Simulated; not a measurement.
# Ba2Pd2P8, PBE: a self-consistent calculation at fixed positions

Program: an electronic-structure code (development build), plane waves with its own PAW datasets. The cell is a known structure type with other elements put in, at an estimated volume. It was generated, and needn't be a real material.

## Input

Lengths are in Å, energies in eV and positions fractional. Keys for the starting density, mixing and convergence are left out.

```yaml
crystal:
  lattice:
    - [4.548621, 0.0, 0.0]
    - [2.27431, -7.924625, 0.0]
    - [0.0, 0.0, -6.35173]
  atoms:
    - { symbol: Ba, position: [0.14581, 0.70838, 0.24417] }
    - { symbol: Ba, position: [0.85419, 0.29162, 0.74417] }
    - { symbol: Pd, position: [0.41216, 0.17568, 0.2805] }
    - { symbol: Pd, position: [0.58784, 0.82432, 0.7805] }
    - { symbol: P, position: [0.302, 0.396, 0.4826] }
    - { symbol: P, position: [0.698, 0.604, 0.9826] }
    - { symbol: P, position: [0.3329, 0.3342, 0.0107] }
    - { symbol: P, position: [0.6671, 0.6658, 0.5107] }
    - { symbol: P, position: [0.5243, 0.9514, 0.0939] }
    - { symbol: P, position: [0.4757, 0.0486, 0.5939] }
    - { symbol: P, position: [0.9202, 0.1596, 0.2853] }
    - { symbol: P, position: [0.0798, 0.8404, 0.7853] }
kpoints:
  mp_grid: { grid: [4, 3, 3], shift: [0.0, 0.0, 0.5] }
magnetization:
  spin_polarized: false
scf:
  occupations: { method: fermi_dirac }
  lower_state_search: "off"
hamiltonian:
  pseudopotentials: { kind: paw }
  xc: pbe
total_charge: 1
basis:
  ecutwfc: 420
```

## Result

- Free energy: -31893.3100 eV per cell, -2657.7758 eV per atom (its zero depends on the PAW datasets)
- Energy extrapolated to zero smearing: -31893.1738 eV per cell
- Valence electrons: 95
- k-points at the start of the run: 14
- Spin: not polarised

Electrons near each atom are the smooth valence density's integral over a sphere (radii in Å: Ba 1.40, Pd 1.40, P 1.39). The spheres may overlap, only waves up to 11 Å⁻¹ are summed, and the values aren't ionic charges.

| Atom | Electrons |
|---|---|
| Ba 1 | 7.54 |
| Ba 2 | 7.54 |
| Pd 3 | 18.46 |
| Pd 4 | 18.46 |
| P 5 | 4.56 |
| P 6 | 4.56 |
| P 7 | 4.56 |
| P 8 | 4.56 |
| P 9 | 4.78 |
| P 10 | 4.78 |
| P 11 | 4.49 |
| P 12 | 4.49 |

Long-wave Fourier components of the smooth valence density, as its integral over the cell times exp(-iG·r), in electrons:

| h k l | d, Å | Re | Im |
|---|---|---|---|
| 0 1 0 | 7.925 | 12.3 | 0.00 |
| 0 1 1 | 4.956 | -19.1 | 6.83 |
| 0 1 -1 | 4.956 | 19.1 | 6.83 |
| 1 0 0 | 4.372 | -23.1 | 0.00 |
| 1 1 0 | 4.372 | -23.1 | 0.00 |
| 0 2 0 | 3.962 | -24.5 | 0.00 |
| 1 0 1 | 3.601 | -18.8 | 2.84 |
| 1 0 -1 | 3.601 | 18.8 | 2.84 |
| 1 1 1 | 3.601 | 18.8 | -2.84 |
| 1 1 -1 | 3.601 | -18.8 | -2.84 |
| 1 2 0 | 3.447 | -1.24 | 0.00 |
| 1 -1 0 | 3.447 | -1.24 | 0.00 |
| 0 2 1 | 3.362 | -25.7 | 6.26 |
| 0 2 -1 | 3.362 | 25.7 | 6.26 |

This state isn't known to be the ground state.
